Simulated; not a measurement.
# CoSi15C16, r2SCAN: a self-consistent calculation at fixed positions

Program: an electronic-structure code (development build), plane waves with its own PAW datasets. The cell is a crystal's, with a point defect. It was generated, and needn't be a real material.

## Input

Lengths are in Å, energies in eV and positions fractional. Keys for the starting density, mixing and convergence are left out.

```yaml
crystal:
  lattice:
    - [6.19964937, 0.0, 0.0]
    - [-3.09982468, 5.36905385, 0.0]
    - [0.0, 0.0, 10.01243373]
  atoms:
    - { symbol: Co, position: [0.166666667, 0.833333333, 0.0], spin: 4.0 }
    - { symbol: Si, position: [0.166666667, 0.833333333, 0.5] }
    - { symbol: Si, position: [0.166666667, 0.333333333, 0.0] }
    - { symbol: Si, position: [0.166666667, 0.333333333, 0.5] }
    - { symbol: Si, position: [0.666666667, 0.833333333, 0.0] }
    - { symbol: Si, position: [0.666666667, 0.833333333, 0.5] }
    - { symbol: Si, position: [0.666666667, 0.333333333, 0.0] }
    - { symbol: Si, position: [0.666666667, 0.333333333, 0.5] }
    - { symbol: Si, position: [0.333333333, 0.666666667, 0.25] }
    - { symbol: Si, position: [0.333333333, 0.666666667, 0.75] }
    - { symbol: Si, position: [0.333333333, 0.166666667, 0.25] }
    - { symbol: Si, position: [0.333333333, 0.166666667, 0.75] }
    - { symbol: Si, position: [0.833333333, 0.666666667, 0.25] }
    - { symbol: Si, position: [0.833333333, 0.666666667, 0.75] }
    - { symbol: Si, position: [0.833333333, 0.166666667, 0.25] }
    - { symbol: Si, position: [0.833333333, 0.166666667, 0.75] }
    - { symbol: C, position: [0.166666667, 0.833333333, 0.20152484] }
    - { symbol: C, position: [0.166666667, 0.833333333, 0.6895] }
    - { symbol: C, position: [0.166666667, 0.333333333, 0.1895] }
    - { symbol: C, position: [0.166666667, 0.333333333, 0.6895] }
    - { symbol: C, position: [0.666666667, 0.833333333, 0.1895] }
    - { symbol: C, position: [0.666666667, 0.833333333, 0.6895] }
    - { symbol: C, position: [0.666666667, 0.333333333, 0.1895] }
    - { symbol: C, position: [0.666666667, 0.333333333, 0.6895] }
    - { symbol: C, position: [0.333333333, 0.666666667, 0.4395] }
    - { symbol: C, position: [0.343953694, 0.656046306, 0.935644809] }
    - { symbol: C, position: [0.333333333, 0.166666667, 0.4395] }
    - { symbol: C, position: [0.343953694, 0.187907388, 0.935644809] }
    - { symbol: C, position: [0.833333333, 0.666666667, 0.4395] }
    - { symbol: C, position: [0.812092612, 0.656046306, 0.935644809] }
    - { symbol: C, position: [0.833333333, 0.166666667, 0.4395] }
    - { symbol: C, position: [0.833333333, 0.166666667, 0.9395] }
kpoints:
  mp_grid: { grid: [4, 4, 2], shift: [0.0, 0.0, 0.5] }
magnetization:
  spin_polarized: true
scf:
  occupations: { method: fermi_dirac }
hamiltonian:
  pseudopotentials: { kind: paw }
  xc: r2scan
basis:
  ecutwfc: 500
total_charge: -1
```

## Result

- Free energy: -18738.9456 eV per cell, -585.5920 eV per atom (its zero depends on the PAW datasets)
- Energy extrapolated to zero smearing: -18738.9040 eV per cell
- Valence electrons: 142
- k-points at the start of the run: 5
- Spin: collinear
- Total spin moment of the cell: about 2.0 μB

Electrons near each atom are the smooth valence density's integral over a sphere (radii in Å: Co 1.39, Si 1.40, C 1.06). The spheres may overlap, only waves up to 11 Å⁻¹ are summed, and the values aren't ionic charges. The spin moments are the program's own, from other spheres that don't overlap.

| Atom | Electrons | Spin moment, μB |
|---|---|---|
| Co 1 | 17.07 | 1.71 |
| Si 2 | 4.50 | 0.00 |
| Si 3 | 4.64 | 0.00 |
| Si 4 | 4.52 | 0.00 |
| Si 5 | 4.64 | 0.00 |
| Si 6 | 4.52 | 0.00 |
| Si 7 | 4.64 | 0.00 |
| Si 8 | 4.52 | 0.00 |
| Si 9 | 4.57 | 0.00 |
| Si 10 | 4.57 | 0.00 |
| Si 11 | 4.57 | 0.00 |
| Si 12 | 4.57 | 0.00 |
| Si 13 | 4.57 | 0.00 |
| Si 14 | 4.57 | 0.00 |
| Si 15 | 4.52 | 0.00 |
| Si 16 | 4.51 | 0.00 |
| C 17 | 4.26 | 0.02 |
| C 18 | 4.29 | 0.00 |
| C 19 | 4.29 | 0.00 |
| C 20 | 4.30 | 0.00 |
| C 21 | 4.29 | 0.00 |
| C 22 | 4.30 | 0.00 |
| C 23 | 4.29 | 0.00 |
| C 24 | 4.30 | 0.00 |
| C 25 | 4.30 | 0.00 |
| C 26 | 4.24 | -0.04 |
| C 27 | 4.30 | 0.00 |
| C 28 | 4.24 | -0.04 |
| C 29 | 4.30 | 0.00 |
| C 30 | 4.24 | -0.04 |
| C 31 | 4.30 | 0.00 |
| C 32 | 4.29 | 0.00 |

Long-wave Fourier components of the smooth valence density, as its integral over the cell times exp(-iG·r), in electrons:

| h k l | d, Å | Re | Im |
|---|---|---|---|
| 0 0 1 | 10.012 | 12.6 | 0.16 |
| 0 1 0 | 5.369 | 5.48 | 10.6 |
| 1 0 0 | 5.369 | 5.48 | -10.6 |
| 1 -1 0 | 5.369 | -5.48 | -10.6 |
| 0 0 2 | 5.006 | 11.9 | 0.81 |
| 0 1 1 | 4.732 | 5.64 | 9.79 |
| 0 1 -1 | 4.732 | 5.19 | 10.7 |
| 1 0 1 | 4.732 | 5.19 | -10.7 |
| 1 0 -1 | 4.732 | 5.64 | -9.79 |
| 1 -1 1 | 4.732 | -5.64 | -9.79 |
| 1 -1 -1 | 4.732 | -5.19 | -10.7 |
| 0 1 2 | 3.662 | 5.32 | 9.43 |
| 0 1 -2 | 3.662 | 5.57 | 10.3 |
| 1 0 2 | 3.662 | 5.57 | -10.3 |

This state isn't known to be the ground state.
